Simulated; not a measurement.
# Te2OsSc6, PBE: a self-consistent calculation at fixed positions

Program: an electronic-structure code (development build), plane waves with its own PAW datasets. The cell is strained, with displaced atoms. It was generated, and needn't be a real material.

## Input

Lengths are in Å, energies in eV and positions fractional. Keys for the starting density, mixing and convergence are left out.

```yaml
crystal:
  lattice:
    - [7.681458, -0.14218, 0.035479]
    - [-3.96386, 6.656819, 0.012888]
    - [0.017974, 0.017917, 3.904754]
  atoms:
    - { symbol: Te, position: [0.334482, 0.691589, 0.012979] }
    - { symbol: Te, position: [0.645261, 0.322605, 0.019405] }
    - { symbol: Os, position: [0.019314, 0.001232, 0.555722] }
    - { symbol: Sc, position: [0.59678, 0.996018, 0.547456] }
    - { symbol: Sc, position: [0.377852, 0.407618, 0.425092] }
    - { symbol: Sc, position: [0.994483, 0.611292, 0.485929] }
    - { symbol: Sc, position: [0.249389, 0.97971, 0.998641] }
    - { symbol: Sc, position: [0.780509, 0.770651, 0.962822] }
    - { symbol: Sc, position: [0.050008, 0.257752, 0.017275] }
kpoints:
  mp_grid: { grid: [3, 3, 5], shift: [0.0, 0.5, 0.0] }
magnetization:
  spin_polarized: false
scf:
  occupations: { method: fermi_dirac }
  lower_state_search: "off"
hamiltonian:
  pseudopotentials: { kind: paw }
  xc: pbe
basis:
  ecutwfc: 420
```

## Result

- Free energy: -38163.9529 eV per cell, -4240.4392 eV per atom (its zero depends on the PAW datasets)
- Energy extrapolated to zero smearing: -38163.7970 eV per cell
- Valence electrons: 114
- k-points at the start of the run: 23
- Spin: not polarised

Electrons near each atom are the smooth valence density's integral over a sphere (radii in Å: Te 1.40, Os 1.40, Sc 1.40). The spheres may overlap, only waves up to 11 Å⁻¹ are summed, and the values aren't ionic charges.

| Atom | Electrons |
|---|---|
| Te 1 | 14.38 |
| Te 2 | 14.26 |
| Os 3 | 15.01 |
| Sc 4 | 9.53 |
| Sc 5 | 9.60 |
| Sc 6 | 9.52 |
| Sc 7 | 9.88 |
| Sc 8 | 9.83 |
| Sc 9 | 9.73 |

Long-wave Fourier components of the smooth valence density, as its integral over the cell times exp(-iG·r), in electrons:

| h k l | d, Å | Re | Im |
|---|---|---|---|
| 1 -1 0 | 6.742 | 4.73 | -3.12 |
| 0 1 0 | 6.582 | 7.59 | 2.70 |
| 1 0 0 | 6.527 | 4.25 | -6.73 |
| 0 0 1 | 3.905 | 12.9 | 0.77 |
| 1 -2 0 | 3.872 | 12.4 | 3.95 |
| 2 -1 0 | 3.839 | 24.3 | -2.76 |
| 1 1 0 | 3.750 | 13.5 | 2.95 |
| 1 -1 1 | 3.384 | -8.57 | 0.48 |
| 1 -1 -1 | 3.374 | -8.12 | -2.98 |
| 0 1 1 | 3.372 | -10.5 | 9.87 |
| 2 -2 0 | 3.371 | 4.58 | 3.07 |
| 1 0 1 | 3.370 | -14.5 | 2.46 |
| 0 1 -1 | 3.344 | -2.40 | -9.94 |
| 1 0 -1 | 3.332 | -5.65 | -6.08 |

This state isn't known to be the ground state.
